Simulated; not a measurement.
# AgCeO2, r2SCAN0: a self-consistent calculation at fixed positions

Program: an electronic-structure code (development build), plane waves with its own PAW datasets. The cell is a known structure type with other elements put in, then strained and with its atoms displaced. It was generated, and needn't be a real material.

## Input

Lengths are in Å, energies in eV and positions fractional. Keys for the starting density, mixing and convergence are left out.

```yaml
crystal:
  lattice:
    - [3.519333, 0.008696, 0.046923]
    - [-1.752136, 3.110006, -0.026437]
    - [-1.67267, 1.027581, 6.612953]
  atoms:
    - { symbol: Ag, position: [0.964648, 0.996474, 0.013177], spin: 0.0 }
    - { symbol: Ce, position: [0.504165, 0.510177, 0.512372], spin: 1.0 }
    - { symbol: O, position: [0.105423, 0.876494, 0.319126], spin: 0.0 }
    - { symbol: O, position: [0.876672, 0.116569, 0.68669], spin: 0.0 }
kpoints:
  mp_grid: { grid: [6, 6, 3], shift: [0, 0, 0] }
magnetization:
  spin_polarized: true
scf:
  occupations: { method: fermi_dirac }
hamiltonian:
  pseudopotentials: { kind: paw }
  xc: r2scan0
basis:
  ecutwfc: 500
```

## Result

- Free energy: -15332.6414 eV per cell, -3833.1604 eV per atom (its zero depends on the PAW datasets)
- Energy extrapolated to zero smearing: -15332.6414 eV per cell
- Valence electrons: 43
- k-points at the start of the run: 56
- Spin: collinear
- Total spin moment of the cell: about 1.0 μB

Electrons near each atom are the smooth valence density's integral over a sphere (radii in Å: Ag 1.40, Ce 1.40, O 0.95). The spheres may overlap, only waves up to 11 Å⁻¹ are summed, and the values aren't ionic charges. The spin moments are the program's own, from other spheres that don't overlap.

| Atom | Electrons | Spin moment, μB |
|---|---|---|
| Ag 1 | 18.05 | 0.00 |
| Ce 2 | 9.40 | 0.93 |
| O 3 | 5.74 | -0.02 |
| O 4 | 5.74 | -0.02 |

Long-wave Fourier components of the smooth valence density, as its integral over the cell times exp(-iG·r), in electrons:

| h k l | d, Å | Re | Im |
|---|---|---|---|
| 0 0 1 | 6.636 | 3.05 | -0.62 |
| 0 0 2 | 3.318 | 12.2 | -2.84 |
| 0 1 0 | 3.078 | 14.8 | 0.74 |
| 1 0 0 | 3.044 | 14.7 | 3.33 |
| 1 -1 -1 | 3.011 | 15.5 | 3.41 |
| 0 1 1 | 2.971 | 20.1 | -1.39 |
| 1 -1 0 | 2.942 | 17.5 | 2.68 |
| 1 0 -1 | 2.916 | 18.9 | 4.13 |
| 0 1 -1 | 2.642 | 7.41 | 0.94 |
| 1 0 1 | 2.639 | 7.44 | 0.93 |
| 1 -1 -2 | 2.578 | 7.37 | 4.21 |
| 1 -1 1 | 2.453 | 0.14 | 1.28 |
| 0 1 2 | 2.451 | -0.23 | -0.73 |
| 1 0 -2 | 2.406 | -0.79 | 2.87 |

This state isn't known to be the ground state. A hybrid can settle in a wrong state on a partly filled d or f shell, so these values are doubtful.
